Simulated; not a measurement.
# NdBaFe2O5, PBE: a self-consistent calculation at fixed positions

Program: an electronic-structure code (development build), plane waves with its own PAW datasets. The cell is a slab in vacuum. It was generated, and needn't be a real material.

## Input

Lengths are in Å, energies in eV and positions fractional. Keys for the starting density, mixing and convergence are left out.

```yaml
crystal:
  lattice:
    - [3.97939, 0.0, 0.0]
    - [0.122507, -7.69147, 0.0]
    - [0.0, 0.0, 11.455076]
  atoms:
    - { symbol: Nd, position: [0.004128, 0.505036, 0.087135] }
    - { symbol: Ba, position: [0.011201, 0.998113, 0.090317] }
    - { symbol: Fe, position: [0.49379, 0.263765, 0.247282] }
    - { symbol: Fe, position: [0.480673, 0.74345, 0.259176] }
    - { symbol: O, position: [0.504139, 0.016484, 0.257259] }
    - { symbol: O, position: [0.520263, 0.319696, 0.087746] }
    - { symbol: O, position: [0.509708, 0.703183, 0.085516] }
    - { symbol: O, position: [0.007553, 0.311119, 0.261388] }
    - { symbol: O, position: [0.000571, 0.715861, 0.253968] }
kpoints:
  mp_grid: { grid: [5, 3, 1], shift: [0.0, 0.0, 0.0] }
magnetization:
  spin_polarized: false
scf:
  occupations: { method: fermi_dirac }
  lower_state_search: "off"
hamiltonian:
  pseudopotentials: { kind: paw }
  xc: pbe
basis:
  ecutwfc: 420
```

## Result

- Free energy: -25077.6403 eV per cell, -2786.4045 eV per atom (its zero depends on the PAW datasets)
- Energy extrapolated to zero smearing: -25077.1655 eV per cell
- Valence electrons: 86
- k-points at the start of the run: 8
- Spin: not polarised

Electrons near each atom are the smooth valence density's integral over a sphere (radii in Å: Nd 1.40, Ba 1.40, Fe 1.40, O 0.95). The spheres may overlap, only waves up to 11 Å⁻¹ are summed, and the values aren't ionic charges.

| Atom | Electrons |
|---|---|
| Nd 1 | 11.50 |
| Ba 2 | 7.35 |
| Fe 3 | 15.99 |
| Fe 4 | 15.62 |
| O 5 | 5.54 |
| O 6 | 5.61 |
| O 7 | 5.56 |
| O 8 | 5.53 |
| O 9 | 5.56 |

Long-wave Fourier components of the smooth valence density, as the integral over the cell of the density times exp(-iG·r), in electrons:

| h k l | d, Å | Re | Im |
|---|---|---|---|
| 0 0 1 | 11.455 | 27.3 | -66.9 |
| 0 1 0 | 7.691 | -7.66 | 0.52 |
| 0 1 1 | 6.386 | -6.95 | 3.43 |
| 0 1 -1 | 6.386 | -7.06 | -3.61 |
| 0 0 2 | 5.728 | -32.1 | -23.6 |
| 0 1 2 | 4.594 | -5.17 | 7.43 |
| 0 1 -2 | 4.594 | -3.25 | -6.03 |
| 1 0 0 | 3.979 | -17.0 | -1.79 |
| 0 2 0 | 3.846 | -22.6 | 2.17 |
| 0 0 3 | 3.818 | 1.81 | 16.4 |
| 1 0 1 | 3.759 | 0.47 | 18.6 |
| 1 0 -1 | 3.759 | 4.36 | -17.7 |
| 0 2 1 | 3.646 | 6.72 | 25.3 |
| 0 2 -1 | 3.646 | 3.04 | -24.3 |

This state isn't known to be the ground state. Spin polarisation was switched off, and a magnetic state may lie much lower.
